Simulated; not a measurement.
# RuPu, PBE: a self-consistent calculation at fixed positions

Program: an electronic-structure code (development build), plane waves with its own PAW datasets. The cell matches entry 1522325 of the Crystallography Open Database, at 1.044 times its volume per atom.

## Input

Lengths are in Å, energies in eV and positions fractional. Keys for the starting density, mixing and convergence are left out.

```yaml
crystal:
  lattice:
    - [3.412446, 0.0, 0.0]
    - [0.0, 3.412446, 0.0]
    - [0.0, 0.0, 3.412446]
  atoms:
    - { symbol: Ru, position: [0.5, 0.5, 0.5] }
    - { symbol: Pu, position: [0.0, 0.0, 0.0] }
kpoints:
  mp_grid: { grid: [5, 5, 5], shift: [0.5, 0.5, 0.5] }
magnetization:
  spin_polarized: false
scf:
  occupations: { method: fermi_dirac }
  lower_state_search: "off"
hamiltonian:
  pseudopotentials: { kind: paw }
  xc: pbe
basis:
  ecutwfc: 420
```

## Result

- Free energy: -20949.2861 eV per cell, -10474.6430 eV per atom (its zero depends on the PAW datasets)
- Energy extrapolated to zero smearing: -20949.1034 eV per cell
- Valence electrons: 32
- k-points at the start of the run: 10
- Spin: not polarised

Electrons near each atom are the smooth valence density's integral over a sphere (radii in Å: Ru 1.40, Pu 1.40). The spheres may overlap, only waves up to 11 Å⁻¹ are summed, and the values aren't ionic charges.

| Atom | Electrons |
|---|---|
| Ru 1 | 15.13 |
| Pu 2 | 13.40 |

Long-wave Fourier components of the smooth valence density, as the integral over the cell of the density times exp(-iG·r), in electrons:

| h k l | d, Å | Re | Im |
|---|---|---|---|
| 0 0 1 | 3.412 | -2.13 | 0.00 |
| 0 1 0 | 3.412 | -2.13 | 0.00 |
| 1 0 0 | 3.412 | -2.13 | 0.00 |
| 0 1 1 | 2.413 | 12.8 | 0.00 |
| 0 1 -1 | 2.413 | 12.8 | 0.00 |
| 1 0 1 | 2.413 | 12.8 | 0.00 |
| 1 0 -1 | 2.413 | 12.8 | 0.00 |
| 1 1 0 | 2.413 | 12.8 | 0.00 |
| 1 -1 0 | 2.413 | 12.8 | 0.00 |
| 1 1 1 | 1.970 | -2.32 | 0.00 |
| 1 1 -1 | 1.970 | -2.32 | 0.00 |
| 1 -1 1 | 1.970 | -2.32 | 0.00 |
| 1 -1 -1 | 1.970 | -2.32 | 0.00 |
| 0 0 2 | 1.706 | 6.25 | 0.00 |

This state isn't known to be the ground state.
